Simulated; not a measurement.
# Sn2Mo, PBE: a self-consistent calculation at fixed positions

Program: an electronic-structure code (development build), plane waves with its own PAW datasets. The cell is a known structure type with other elements put in, at an estimated volume. It was generated, and needn't be a real material.

## Input

Lengths are in Å, energies in eV and positions fractional. Keys for the starting density, mixing and convergence are left out.

```yaml
crystal:
  lattice:
    - [0.0, 3.63516, 0.0]
    - [3.63516, 0.0, 0.0]
    - [1.81758, 1.81758, -4.484824]
  atoms:
    - { symbol: Sn, position: [0.3333, 0.3333, 0.3334] }
    - { symbol: Sn, position: [0.6667, 0.6667, 0.6666] }
    - { symbol: Mo, position: [0.0, 0.0, 0.0] }
kpoints:
  mp_grid: { grid: [5, 5, 4], shift: [0.0, 0.0, 0.0] }
magnetization:
  spin_polarized: false
scf:
  occupations: { method: fermi_dirac, width: 0.034 }
  lower_state_search: "off"
hamiltonian:
  pseudopotentials: { kind: paw }
  xc: pbe
basis:
  ecutwfc: 420
```

## Result

- Free energy: -17003.9288 eV per cell, -5667.9763 eV per atom (its zero depends on the PAW datasets)
- Energy extrapolated to zero smearing: -17003.9272 eV per cell
- Valence electrons: 42
- k-points at the start of the run: 33
- Spin: not polarised

Electrons near each atom are the smooth valence density's integral over a sphere (radii in Å: Sn 1.40, Mo 1.40). The spheres may overlap, only waves up to 11 Å⁻¹ are summed, and the values aren't ionic charges.

| Atom | Electrons |
|---|---|
| Sn 1 | 12.40 |
| Sn 2 | 12.40 |
| Mo 3 | 12.51 |

Long-wave Fourier components of the smooth valence density, as the integral over the cell of the density times exp(-iG·r), in electrons:

| h k l | d, Å | Re | Im |
|---|---|---|---|
| 0 0 1 | 4.485 | -0.11 | 0.00 |
| 0 1 0 | 3.369 | -0.30 | 0.00 |
| 0 1 1 | 3.369 | -0.30 | 0.00 |
| 1 0 0 | 3.369 | -0.30 | 0.00 |
| 1 0 1 | 3.369 | -0.30 | 0.00 |
| 1 1 1 | 2.570 | 20.5 | 0.00 |
| 1 -1 0 | 2.570 | 20.5 | 0.00 |
| 0 1 2 | 2.309 | 17.9 | 0.00 |
| 0 1 -1 | 2.309 | 17.9 | 0.00 |
| 1 0 2 | 2.309 | 17.9 | 0.00 |
| 1 0 -1 | 2.309 | 17.9 | 0.00 |
| 0 0 2 | 2.242 | -0.89 | 0.00 |
| 1 1 0 | 2.230 | -0.82 | 0.00 |
| 1 1 2 | 2.230 | -0.81 | 0.00 |

This state isn't known to be the ground state.
